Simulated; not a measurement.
# Ni4Ti4, a composed functional: a self-consistent calculation at fixed positions

Program: an electronic-structure code (development build), plane waves with its own PAW datasets. The cell is a slab in vacuum. It was generated, and needn't be a real material.

## Input

Lengths are in Å, energies in eV and positions fractional. Keys for the starting density, mixing and convergence are left out.

```yaml
crystal:
  lattice:
    - [3.051933, 0.0, 0.0]
    - [0.051394, -3.03621, 0.0]
    - [0.0, 0.0, 23.563682]
  atoms:
    - { symbol: Ni, position: [0.992075, 0.995288, 0.095841] }
    - { symbol: Ni, position: [0.011942, 0.010177, 0.225315] }
    - { symbol: Ni, position: [0.017892, 0.024826, 0.353213] }
    - { symbol: Ni, position: [0.04582, 0.037866, 0.485998] }
    - { symbol: Ti, position: [0.501935, 0.485849, 0.031473] }
    - { symbol: Ti, position: [0.512549, 0.505614, 0.1626] }
    - { symbol: Ti, position: [0.535892, 0.526743, 0.28795] }
    - { symbol: Ti, position: [0.49312, 0.529299, 0.416527] }
kpoints:
  mp_grid: { grid: [6, 6, 1], shift: [0.0, 0.5, 0.0] }
magnetization:
  spin_polarized: false
scf:
  occupations: { method: fermi_dirac, width: 0.037 }
  lower_state_search: "off"
hamiltonian:
  pseudopotentials: { kind: paw }
  xc: { exchange: { b88: 0.58, rpw86: 0.42 }, correlation: lyp }
basis:
  ecutwfc: 420
```

## Result

- Free energy: -33475.9224 eV per cell, -4184.4903 eV per atom (its zero depends on the PAW datasets)
- Energy extrapolated to zero smearing: -33475.8911 eV per cell
- Valence electrons: 120
- k-points at the start of the run: 18
- Spin: not polarised

Electrons near each atom are the smooth valence density's integral over a sphere (radii in Å: Ni 1.38, Ti 1.40). The spheres may overlap, only waves up to 11 Å⁻¹ are summed, and the values aren't ionic charges.

| Atom | Electrons |
|---|---|
| Ni 1 | 17.75 |
| Ni 2 | 17.85 |
| Ni 3 | 17.80 |
| Ni 4 | 17.30 |
| Ti 5 | 10.76 |
| Ti 6 | 11.02 |
| Ti 7 | 11.04 |
| Ti 8 | 10.93 |

Long-wave Fourier components of the smooth valence density, as its integral over the cell times exp(-iG·r), in electrons:

| h k l | d, Å | Re | Im |
|---|---|---|---|
| 0 0 1 | 23.564 | -6.38 | -73.6 |
| 0 0 2 | 11.782 | 2.98 | -1.22 |
| 0 0 3 | 7.855 | -6.97 | -21.8 |
| 0 0 4 | 5.891 | 4.47 | -2.89 |
| 0 0 5 | 4.713 | -9.16 | -11.9 |
| 0 0 6 | 3.927 | 3.41 | -6.18 |
| 0 0 7 | 3.366 | -24.2 | -2.29 |
| 1 0 0 | 3.051 | 25.1 | -3.78 |
| 0 1 0 | 3.036 | 25.2 | -3.63 |
| 1 0 1 | 3.026 | -11.0 | -9.48 |
| 1 0 -1 | 3.026 | -10.5 | 20.5 |
| 0 1 1 | 3.011 | -11.6 | -12.1 |
| 0 1 -1 | 3.011 | -10.3 | 17.6 |
| 1 0 2 | 2.954 | 3.05 | -5.64 |

This state isn't known to be the ground state.
